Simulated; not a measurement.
# Ge2, PBE: a self-consistent calculation at fixed positions

Program: an electronic-structure code (development build), plane waves with its own PAW datasets. The system is an isolated atom, molecule or cluster in a periodic box.

## Input

Lengths are in Å, energies in eV and positions fractional. Keys for the starting density, mixing and convergence are left out.

```yaml
crystal:
  lattice:
    - [7.712099, 0.0, 0.0]
    - [0.0, 9.378729, 0.0]
    - [0.0, 0.0, 9.306676]
  atoms:
    - { symbol: Ge, position: [0.561386, 0.202973, 0.388991] }
    - { symbol: Ge, position: [0.511588, 0.060102, 0.692469] }
kpoints:
  mp_grid: { grid: [1, 1, 1], shift: [0.0, 0.0, 0.0] }
magnetization:
  spin_polarized: false
scf:
  occupations: { method: fermi_dirac }
  lower_state_search: "off"
hamiltonian:
  pseudopotentials: { kind: paw }
  xc: pbe
basis:
  ecutwfc: 420
```

## Result

- Free energy: -8584.2226 eV per cell, -4292.1113 eV per atom (its zero depends on the PAW datasets)
- Energy extrapolated to zero smearing: -8584.0782 eV per cell
- Valence electrons: 28
- k-points at the start of the run: 1
- Spin: not polarised

Electrons near each atom are the smooth valence density's integral over a sphere (radii in Å: Ge 1.40). The spheres may overlap, only waves up to 11 Å⁻¹ are summed, and the values aren't ionic charges.

| Atom | Electrons |
|---|---|
| Ge 1 | 12.33 |
| Ge 2 | 12.33 |

Long-wave Fourier components of the smooth valence density, as its integral over the cell times exp(-iG·r), in electrons:

| h k l | d, Å | Re | Im |
|---|---|---|---|
| 0 1 0 | 9.379 | 16.2 | -17.6 |
| 0 0 1 | 9.307 | -14.9 | 3.89 |
| 1 0 0 | 7.712 | -25.0 | 5.84 |
| 0 1 1 | 6.606 | -10.4 | 19.6 |
| 0 1 -1 | 6.606 | -3.64 | 2.34 |
| 1 1 0 | 5.957 | -10.1 | 17.8 |
| 1 -1 0 | 5.957 | -19.7 | -13.4 |
| 1 0 1 | 5.938 | 15.3 | -8.09 |
| 1 0 -1 | 5.938 | 11.0 | 0.29 |
| 1 1 1 | 5.017 | 5.74 | -21.7 |
| 1 1 -1 | 5.017 | 0.26 | -0.27 |
| 1 -1 1 | 5.017 | 7.17 | 2.55 |
| 1 -1 -1 | 5.017 | 12.4 | 14.1 |
| 0 2 0 | 4.689 | -1.19 | -14.5 |

This state isn't known to be the ground state.
